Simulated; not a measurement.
# NaSb, a composed functional: a self-consistent calculation at fixed positions

Program: an electronic-structure code (development build), plane waves with its own PAW datasets. The cell is a known structure type with other elements put in, then strained and with its atoms displaced. It was generated, and needn't be a real material.

## Input

Lengths are in Å, energies in eV and positions fractional. Keys for the starting density, mixing and convergence are left out.

```yaml
crystal:
  lattice:
    - [-0.089774, 2.837828, 2.757659]
    - [3.027041, -0.202268, 2.870153]
    - [3.006554, 2.929836, -0.181781]
  atoms:
    - { symbol: Na, position: [0.995879, 0.001192, 0.999805] }
    - { symbol: Sb, position: [0.47707, 0.471226, 0.538923] }
kpoints:
  mp_grid: { grid: [5, 5, 5], shift: [0.5, 0.0, 0.5] }
magnetization:
  spin_polarized: false
scf:
  occupations: { method: fermi_dirac, width: 0.0324 }
  lower_state_search: "off"
hamiltonian:
  pseudopotentials: { kind: paw }
  xc: { exchange: { pbe: 0.77, rpbe: 0.23 }, correlation: pbesol }
basis:
  ecutwfc: 420
```

## Result

- Free energy: -7984.5325 eV per cell, -3992.2663 eV per atom (its zero depends on the PAW datasets)
- Energy extrapolated to zero smearing: -7984.5299 eV per cell
- Valence electrons: 24
- k-points at the start of the run: 63
- Spin: not polarised

Electrons near each atom are the smooth valence density's integral over a sphere (radii in Å: Na 1.40, Sb 1.40). The spheres may overlap, only waves up to 11 Å⁻¹ are summed, and the values aren't ionic charges.

| Atom | Electrons |
|---|---|
| Na 1 | 8.45 |
| Sb 2 | 13.02 |

Long-wave Fourier components of the smooth valence density, as its integral over the cell times exp(-iG·r), in electrons:

| h k l | d, Å | Re | Im |
|---|---|---|---|
| 0 1 0 | 3.571 | -2.81 | -1.87 |
| 0 0 1 | 3.543 | -2.65 | 2.44 |
| 1 0 0 | 3.388 | -2.68 | -1.22 |
| 1 1 1 | 3.257 | -2.58 | -0.63 |
| 0 1 1 | 3.059 | 15.6 | -0.61 |
| 1 0 1 | 2.972 | 15.3 | -0.70 |
| 1 1 0 | 2.893 | 14.6 | 2.85 |
| 0 1 -1 | 2.186 | 11.5 | 2.61 |
| 1 -1 0 | 2.174 | 12.1 | -0.05 |
| 1 0 -1 | 2.130 | 11.4 | 2.52 |
| 1 1 2 | 2.092 | 11.6 | -0.90 |
| 1 2 1 | 2.075 | 11.4 | 1.65 |
| 2 1 1 | 1.976 | 11.0 | 1.54 |
| 1 -1 1 | 1.860 | -0.08 | 1.65 |

This state isn't known to be the ground state.
